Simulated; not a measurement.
# Mn8Ti4, RPBE: a self-consistent calculation at fixed positions

Program: an electronic-structure code (development build), plane waves with its own PAW datasets. The cell matches entry 1523418 of the Crystallography Open Database, at 0.960 times its volume per atom.

## Input

Lengths are in Å, energies in eV and positions fractional. Keys for the starting density, mixing and convergence are left out.

```yaml
crystal:
  lattice:
    - [4.7685384, 0.0, 0.0]
    - [-2.3842692, 4.12967482, 0.0]
    - [0.0, 0.0, 7.83203303]
  atoms:
    - { symbol: Mn, position: [0.0, 0.0, 0.0] }
    - { symbol: Mn, position: [0.0, 0.0, 0.5] }
    - { symbol: Mn, position: [0.82786, 0.65572, 0.25] }
    - { symbol: Mn, position: [0.17214, 0.82786, 0.75] }
    - { symbol: Mn, position: [0.34428, 0.17214, 0.25] }
    - { symbol: Mn, position: [0.17214, 0.34428, 0.75] }
    - { symbol: Mn, position: [0.82786, 0.17214, 0.25] }
    - { symbol: Mn, position: [0.65572, 0.82786, 0.75] }
    - { symbol: Ti, position: [0.3333, 0.6667, 0.06398] }
    - { symbol: Ti, position: [0.6666, 0.3333, 0.56398] }
    - { symbol: Ti, position: [0.3333, 0.6667, 0.43602] }
    - { symbol: Ti, position: [0.6667, 0.3334, 0.93602] }
kpoints:
  mp_grid: { grid: [4, 4, 3], shift: [0.0, 0.0, 0.0] }
magnetization:
  spin_polarized: false
scf:
  occupations: { method: fermi_dirac, width: 0.0488 }
  lower_state_search: "off"
hamiltonian:
  pseudopotentials: { kind: paw }
  xc: rpbe
basis:
  ecutwfc: 420
```

## Result

- Free energy: -41246.9323 eV per cell, -3437.2444 eV per atom (its zero depends on the PAW datasets)
- Energy extrapolated to zero smearing: -41246.8609 eV per cell
- Valence electrons: 168
- k-points at the start of the run: 17
- Spin: not polarised

Electrons near each atom are the smooth valence density's integral over a sphere (radii in Å: Mn 1.40, Ti 1.40). The spheres may overlap, only waves up to 11 Å⁻¹ are summed, and the values aren't ionic charges.

| Atom | Electrons |
|---|---|
| Mn 1 | 15.08 |
| Mn 2 | 15.08 |
| Mn 3 | 15.16 |
| Mn 4 | 15.16 |
| Mn 5 | 15.16 |
| Mn 6 | 15.16 |
| Mn 7 | 15.16 |
| Mn 8 | 15.16 |
| Ti 9 | 11.01 |
| Ti 10 | 11.01 |
| Ti 11 | 11.01 |
| Ti 12 | 11.01 |

Long-wave Fourier components of the smooth valence density, as its integral over the cell times exp(-iG·r), in electrons:

| h k l | d, Å | Re | Im |
|---|---|---|---|
| 1 -1 0 | 4.130 | 15.7 | -0.01 |
| 1 0 0 | 4.130 | 15.7 | 0.00 |
| 0 1 0 | 4.130 | 15.7 | 0.00 |
| 0 0 2 | 3.916 | -23.6 | 0.00 |
| 1 -1 1 | 3.653 | -10.3 | 0.00 |
| 1 -1 -1 | 3.653 | 10.3 | 0.00 |
| 0 1 1 | 3.653 | -10.4 | 0.00 |
| 0 1 -1 | 3.653 | 10.3 | 0.00 |
| 1 0 1 | 3.653 | 10.4 | 0.00 |
| 1 0 -1 | 3.653 | -10.3 | 0.00 |
| 1 -1 2 | 2.842 | 2.85 | 0.00 |
| 1 -1 -2 | 2.842 | 2.85 | 0.00 |
| 0 1 2 | 2.842 | 2.85 | 0.00 |
| 0 1 -2 | 2.842 | 2.85 | 0.00 |

This state isn't known to be the ground state.
